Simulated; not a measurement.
# Na3H3, a composed functional: a self-consistent calculation at fixed positions

Program: an electronic-structure code (development build), plane waves with its own PAW datasets. The cell is a slab in vacuum. It was generated, and needn't be a real material.

## Input

Lengths are in Å, energies in eV and positions fractional. Keys for the starting density, mixing and convergence are left out.

```yaml
crystal:
  lattice:
    - [3.398936, 0.0, 0.0]
    - [1.635928, -2.944292, 0.0]
    - [0.0, 0.0, 24.33299259]
  atoms:
    - { symbol: Na, position: [0.253138, 0.269127, 0.41304738] }
    - { symbol: Na, position: [0.459699, 0.699364, 0.52324554] }
    - { symbol: Na, position: [0.800608, 0.006588, 0.65068004] }
    - { symbol: H, position: [0.533804, 0.635942, 0.34931996] }
    - { symbol: H, position: [0.848354, 0.99513, 0.47012788] }
    - { symbol: H, position: [0.193693, 0.255729, 0.59033349] }
kpoints:
  mp_grid: { grid: [6, 6, 1], shift: [0.5, 0.0, 0.0] }
magnetization:
  spin_polarized: false
scf:
  occupations: { method: fermi_dirac }
  lower_state_search: "off"
hamiltonian:
  pseudopotentials: { kind: paw }
  xc: { exchange: { pbe: 0.57, rpw86: 0.43 }, correlation: lda }
efield:
  axis: 3
  dipole_correction: true
basis:
  ecutwfc: 420
```

## Result

- Free energy: -4555.0967 eV per cell, -759.1828 eV per atom (its zero depends on the PAW datasets)
- Energy extrapolated to zero smearing: -4555.0592 eV per cell
- Valence electrons: 30
- k-points at the start of the run: 18
- Spin: not polarised

Electrons near each atom are the smooth valence density's integral over a sphere (radii in Å: Na 1.40, H 0.66). The spheres may overlap, only waves up to 11 Å⁻¹ are summed, and the values aren't ionic charges.

| Atom | Electrons |
|---|---|
| Na 1 | 8.25 |
| Na 2 | 8.27 |
| Na 3 | 8.24 |
| H 4 | 0.55 |
| H 5 | 0.67 |
| H 6 | 0.65 |

Long-wave Fourier components of the smooth valence density, as its integral over the cell times exp(-iG·r), in electrons:

| h k l | d, Å | Re | Im |
|---|---|---|---|
| 0 0 1 | 24.333 | -24.1 | 3.40 |
| 0 0 2 | 12.166 | 10.6 | -2.62 |
| 0 0 3 | 8.111 | 1.22 | -2.10 |
| 0 0 4 | 6.083 | -5.05 | 6.25 |
| 0 0 5 | 4.867 | 1.53 | -5.20 |
| 0 0 6 | 4.056 | 3.67 | -1.81 |
| 0 0 7 | 3.476 | -5.26 | 10.9 |
| 0 0 8 | 3.042 | 2.48 | -16.5 |
| 1 0 0 | 2.971 | -4.38 | -1.95 |
| 1 0 1 | 2.949 | -2.68 | 4.96 |
| 1 0 -1 | 2.949 | 12.5 | 2.07 |
| 0 1 0 | 2.944 | 4.12 | -0.86 |
| 0 1 1 | 2.923 | -4.87 | 5.58 |
| 0 1 -1 | 2.923 | 1.51 | -5.73 |

This state isn't known to be the ground state.
